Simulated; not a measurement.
# Si8Ru8Rb, PBE: a self-consistent calculation at fixed positions

Program: an electronic-structure code (development build), plane waves with its own PAW datasets. The system is an isolated atom, molecule or cluster in a periodic box.

## Input

Lengths are in Å, energies in eV and positions fractional. Keys for the starting density, mixing and convergence are left out.

```yaml
crystal:
  lattice:
    - [12.951444, 0.0, 0.0]
    - [0.0, 12.951444, 0.0]
    - [0.0, 0.0, 12.951444]
  atoms:
    - { symbol: Si, position: [0.335533725, 0.335533725, 0.59398243] }
    - { symbol: Si, position: [0.335533725, 0.335533725, 0.40601757] }
    - { symbol: Ru, position: [0.335533725, 0.5, 0.312035139] }
    - { symbol: Ru, position: [0.5, 0.335533725, 0.312035139] }
    - { symbol: Si, position: [0.664466275, 0.335533725, 0.59398243] }
    - { symbol: Ru, position: [0.5, 0.335533725, 0.687964861] }
    - { symbol: Si, position: [0.664466275, 0.335533725, 0.40601757] }
    - { symbol: Ru, position: [0.664466275, 0.5, 0.312035139] }
    - { symbol: Si, position: [0.335533725, 0.664466275, 0.59398243] }
    - { symbol: Ru, position: [0.335533725, 0.5, 0.687964861] }
    - { symbol: Si, position: [0.335533725, 0.664466275, 0.40601757] }
    - { symbol: Ru, position: [0.5, 0.664466275, 0.312035139] }
    - { symbol: Si, position: [0.664466275, 0.664466275, 0.59398243] }
    - { symbol: Ru, position: [0.5, 0.664466275, 0.687964861] }
    - { symbol: Ru, position: [0.664466275, 0.5, 0.687964861] }
    - { symbol: Rb, position: [0.5, 0.5, 0.5] }
    - { symbol: Si, position: [0.664466275, 0.664466275, 0.40601757] }
kpoints:
  mp_grid: { grid: [1, 1, 1], shift: [0.0, 0.0, 0.0] }
magnetization:
  spin_polarized: false
scf:
  occupations: { method: gaussian, width: 0.1272 }
  lower_state_search: "off"
hamiltonian:
  pseudopotentials: { kind: paw }
  xc: pbe
total_charge: 1
basis:
  ecutwfc: 420
```

## Result

- Free energy: -55348.0033 eV per cell, -3255.7649 eV per atom (its zero depends on the PAW datasets)
- Energy extrapolated to zero smearing: -55347.7886 eV per cell
- Valence electrons: 168
- k-points at the start of the run: 1
- Spin: not polarised

Electrons near each atom are the smooth valence density's integral over a sphere (radii in Å: Si 1.40, Ru 1.40, Rb 1.40). The spheres may overlap, only waves up to 11 Å⁻¹ are summed, and the values aren't ionic charges.

| Atom | Electrons |
|---|---|
| Si 1 | 3.20 |
| Si 2 | 3.20 |
| Ru 3 | 14.82 |
| Ru 4 | 14.82 |
| Si 5 | 3.20 |
| Ru 6 | 14.82 |
| Si 7 | 3.20 |
| Ru 8 | 14.82 |
| Si 9 | 3.20 |
| Ru 10 | 14.82 |
| Si 11 | 3.20 |
| Ru 12 | 14.82 |
| Si 13 | 3.20 |
| Ru 14 | 14.82 |
| Ru 15 | 14.82 |
| Rb 16 | 7.63 |
| Si 17 | 3.20 |

Long-wave Fourier components of the smooth valence density, as its integral over the cell times exp(-iG·r), in electrons:

| h k l | d, Å | Re | Im |
|---|---|---|---|
| 0 0 1 | 12.951 | -80.4 | 0.00 |
| 0 1 0 | 12.951 | -117 | 0.00 |
| 1 0 0 | 12.951 | -117 | 0.00 |
| 0 1 1 | 9.158 | 54.8 | 0.00 |
| 0 1 -1 | 9.158 | 54.8 | 0.00 |
| 1 0 1 | 9.158 | 54.8 | 0.00 |
| 1 0 -1 | 9.158 | 54.8 | 0.00 |
| 1 1 0 | 9.158 | 77.2 | 0.00 |
| 1 -1 0 | 9.158 | 77.2 | 0.00 |
| 1 1 1 | 7.478 | -36.3 | 0.00 |
| 1 1 -1 | 7.478 | -36.3 | 0.00 |
| 1 -1 1 | 7.478 | -36.3 | 0.00 |
| 1 -1 -1 | 7.478 | -36.3 | 0.00 |
| 0 0 2 | 6.476 | -63.4 | 0.00 |

This state isn't known to be the ground state.
